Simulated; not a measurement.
# W4Hf2, r2SCAN: a self-consistent calculation at fixed positions

Program: an electronic-structure code (development build), plane waves with its own PAW datasets. The cell is a known structure type with other elements put in, at an estimated volume. It was generated, and needn't be a real material.

## Input

Lengths are in Å, energies in eV and positions fractional. Keys for the starting density, mixing and convergence are left out.

```yaml
crystal:
  lattice:
    - [0.0, 3.745457, 3.745457]
    - [3.745457, 0.0, 3.745457]
    - [3.745457, 3.745457, 0.0]
  atoms:
    - { symbol: W, position: [0.625, 0.625, 0.625] }
    - { symbol: W, position: [0.125, 0.625, 0.625] }
    - { symbol: W, position: [0.625, 0.625, 0.125] }
    - { symbol: W, position: [0.625, 0.125, 0.625] }
    - { symbol: Hf, position: [0.0, 0.0, 0.0] }
    - { symbol: Hf, position: [0.25, 0.25, 0.25] }
kpoints:
  mp_grid: { grid: [4, 4, 4], shift: [0.0, 0.0, 0.0] }
magnetization:
  spin_polarized: false
scf:
  occupations: { method: fermi_dirac }
  lower_state_search: "off"
hamiltonian:
  pseudopotentials: { kind: paw }
  xc: r2scan
basis:
  ecutwfc: 500
```

## Result

- Free energy: -73056.3365 eV per cell, -12176.0561 eV per atom (its zero depends on the PAW datasets)
- Energy extrapolated to zero smearing: -73056.3166 eV per cell
- Valence electrons: 108
- k-points at the start of the run: 8
- Spin: not polarised

Electrons near each atom are the smooth valence density's integral over a sphere (radii in Å: W 1.40, Hf 1.40). The spheres may overlap, only waves up to 11 Å⁻¹ are summed, and the values aren't ionic charges.

| Atom | Electrons |
|---|---|
| W 1 | 12.82 |
| W 2 | 12.82 |
| W 3 | 12.82 |
| W 4 | 12.82 |
| Hf 5 | 23.97 |
| Hf 6 | 23.97 |

Long-wave Fourier components of the smooth valence density, as its integral over the cell times exp(-iG·r), in electrons:

| h k l | d, Å | Re | Im |
|---|---|---|---|
| 0 0 1 | 4.325 | 6.71 | -6.71 |
| 0 1 0 | 4.325 | 6.71 | -6.71 |
| 1 0 0 | 4.325 | 6.71 | -6.71 |
| 1 1 1 | 4.325 | 6.71 | 6.71 |
| 0 1 -1 | 2.648 | 31.8 | 0.00 |
| 1 0 -1 | 2.648 | 31.8 | 0.00 |
| 1 1 2 | 2.648 | 31.8 | 0.00 |
| 1 2 1 | 2.648 | 31.8 | 0.00 |
| 1 -1 0 | 2.648 | 31.8 | 0.00 |
| 2 1 1 | 2.648 | 31.8 | 0.00 |
| 0 1 2 | 2.259 | 20.7 | 20.7 |
| 0 2 1 | 2.259 | 20.7 | 20.7 |
| 1 0 2 | 2.259 | 20.7 | 20.7 |
| 1 1 -1 | 2.259 | 20.7 | -20.7 |

This state isn't known to be the ground state.
